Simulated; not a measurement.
# Sr4Se4, PBE: a self-consistent calculation at fixed positions

Program: an electronic-structure code (development build), plane waves with its own PAW datasets. The cell is strained, with displaced atoms. It was generated, and needn't be a real material.

## Input

Lengths are in Å, energies in eV and positions fractional. Keys for the starting density, mixing and convergence are left out.

```yaml
crystal:
  lattice:
    - [-3.000664, 3.04036, 6.151955]
    - [3.017588, -2.921992, 6.101233]
    - [3.06648, 3.03853, 0.033823]
  atoms:
    - { symbol: Sr, position: [0.030445, 0.996384, 0.030198] }
    - { symbol: Sr, position: [0.979743, 0.527361, 0.562143] }
    - { symbol: Sr, position: [0.481489, 0.004255, 0.523198] }
    - { symbol: Sr, position: [0.480233, 0.512741, 0.980979] }
    - { symbol: Se, position: [0.255032, 0.245946, 0.039189] }
    - { symbol: Se, position: [0.286577, 0.723736, 0.459366] }
    - { symbol: Se, position: [0.743981, 0.232561, 0.463945] }
    - { symbol: Se, position: [0.736354, 0.780008, 0.996989] }
kpoints:
  mp_grid: { grid: [3, 3, 4], shift: [0.5, 0.5, 0.5] }
magnetization:
  spin_polarized: false
scf:
  occupations: { method: fermi_dirac }
  lower_state_search: "off"
hamiltonian:
  pseudopotentials: { kind: paw }
  xc: pbe
basis:
  ecutwfc: 420
```

## Result

- Free energy: -36068.2190 eV per cell, -4508.5274 eV per atom (its zero depends on the PAW datasets)
- Energy extrapolated to zero smearing: -36068.2190 eV per cell
- Valence electrons: 104
- k-points at the start of the run: 18
- Spin: not polarised

Electrons near each atom are the smooth valence density's integral over a sphere (radii in Å: Sr 1.40, Se 1.40). The spheres may overlap, only waves up to 11 Å⁻¹ are summed, and the values aren't ionic charges.

| Atom | Electrons |
|---|---|
| Sr 1 | 8.09 |
| Sr 2 | 8.05 |
| Sr 3 | 8.13 |
| Sr 4 | 8.16 |
| Se 5 | 15.18 |
| Se 6 | 15.26 |
| Se 7 | 15.09 |
| Se 8 | 15.15 |

Long-wave Fourier components of the smooth valence density, as the integral over the cell of the density times exp(-iG·r), in electrons:

| h k l | d, Å | Re | Im |
|---|---|---|---|
| 1 0 0 | 7.007 | -5.86 | -2.10 |
| 0 1 0 | 6.929 | 2.52 | 1.60 |
| 1 1 0 | 6.126 | -0.18 | 1.46 |
| 0 0 1 | 4.316 | 0.77 | -6.37 |
| 1 -1 0 | 4.235 | 0.62 | 5.97 |
| 2 1 0 | 3.696 | -6.03 | -1.99 |
| 0 1 1 | 3.691 | -0.57 | -2.76 |
| 1 0 1 | 3.677 | -1.82 | -1.35 |
| 1 0 -1 | 3.673 | 5.86 | -2.29 |
| 1 2 0 | 3.662 | -2.10 | -1.33 |
| 0 1 -1 | 3.637 | 6.03 | 3.00 |
| 1 1 1 | 3.555 | -25.9 | -6.41 |
| 2 0 0 | 3.503 | -25.7 | 5.11 |
| 1 1 -1 | 3.503 | -25.7 | 6.20 |

This state isn't known to be the ground state.
